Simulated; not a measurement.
# KAg2PS4, PBE: a self-consistent calculation at fixed positions

Program: an electronic-structure code (development build), plane waves with its own PAW datasets. The cell matches entry 1509658 of the Crystallography Open Database, at 0.975 times its volume per atom.

## Input

Lengths are in Å, energies in eV and positions fractional. Keys for the starting density, mixing and convergence are left out.

```yaml
crystal:
  lattice:
    - [-3.295089, 3.295089, 4.049672]
    - [3.295089, -3.295089, 4.049672]
    - [3.295089, 3.295089, -4.049672]
  atoms:
    - { symbol: K, position: [0.5, 0.5, 0.0] }
    - { symbol: Ag, position: [0.75, 0.25, 0.5] }
    - { symbol: Ag, position: [0.25, 0.75, 0.5] }
    - { symbol: P, position: [0.0, 0.0, 0.0] }
    - { symbol: S, position: [0.32111, 0.32111, 0.36262] }
    - { symbol: S, position: [0.67889, 0.04151, 0.0] }
    - { symbol: S, position: [0.95849, 0.95849, 0.63738] }
    - { symbol: S, position: [0.04151, 0.67889, 0.0] }
kpoints:
  mp_grid: { grid: [4, 4, 4], shift: [0.5, 0.5, 0.5] }
magnetization:
  spin_polarized: false
scf:
  occupations: { method: gaussian, width: 0.1624 }
  lower_state_search: "off"
hamiltonian:
  pseudopotentials: { kind: paw }
  xc: pbe
basis:
  ecutwfc: 420
```

## Result

- Free energy: -21086.5903 eV per cell, -2635.8238 eV per atom (its zero depends on the PAW datasets)
- Energy extrapolated to zero smearing: -21086.5903 eV per cell
- Valence electrons: 76
- k-points at the start of the run: 11
- Spin: not polarised

Electrons near each atom are the smooth valence density's integral over a sphere (radii in Å: K 1.40, Ag 1.40, P 1.39, S 1.32). The spheres may overlap, only waves up to 11 Å⁻¹ are summed, and the values aren't ionic charges.

| Atom | Electrons |
|---|---|
| K 1 | 7.84 |
| Ag 2 | 18.02 |
| Ag 3 | 18.02 |
| P 4 | 5.66 |
| S 5 | 5.52 |
| S 6 | 5.52 |
| S 7 | 5.52 |
| S 8 | 5.52 |

Long-wave Fourier components of the smooth valence density, as its integral over the cell times exp(-iG·r), in electrons:

| h k l | d, Å | Re | Im |
|---|---|---|---|
| 0 1 0 | 5.112 | 1.16 | 0.00 |
| 0 1 -1 | 5.112 | 1.16 | 0.00 |
| 1 0 0 | 5.112 | 1.16 | 0.00 |
| 1 0 -1 | 5.112 | 1.16 | 0.00 |
| 0 0 1 | 4.660 | -18.8 | 0.00 |
| 1 -1 0 | 4.660 | -18.8 | 0.00 |
| 1 1 -1 | 4.050 | -23.7 | 0.00 |
| 1 -1 1 | 3.295 | 26.5 | 0.00 |
| 1 -1 -1 | 3.295 | 26.5 | 0.00 |
| 0 2 -1 | 3.057 | 32.0 | -8.78 |
| 1 1 0 | 3.057 | 32.0 | 8.78 |
| 1 1 -2 | 3.057 | 32.0 | 8.78 |
| 2 0 -1 | 3.057 | 32.0 | -8.78 |
| 0 1 1 | 2.770 | -4.90 | 4.94 |

This state isn't known to be the ground state.
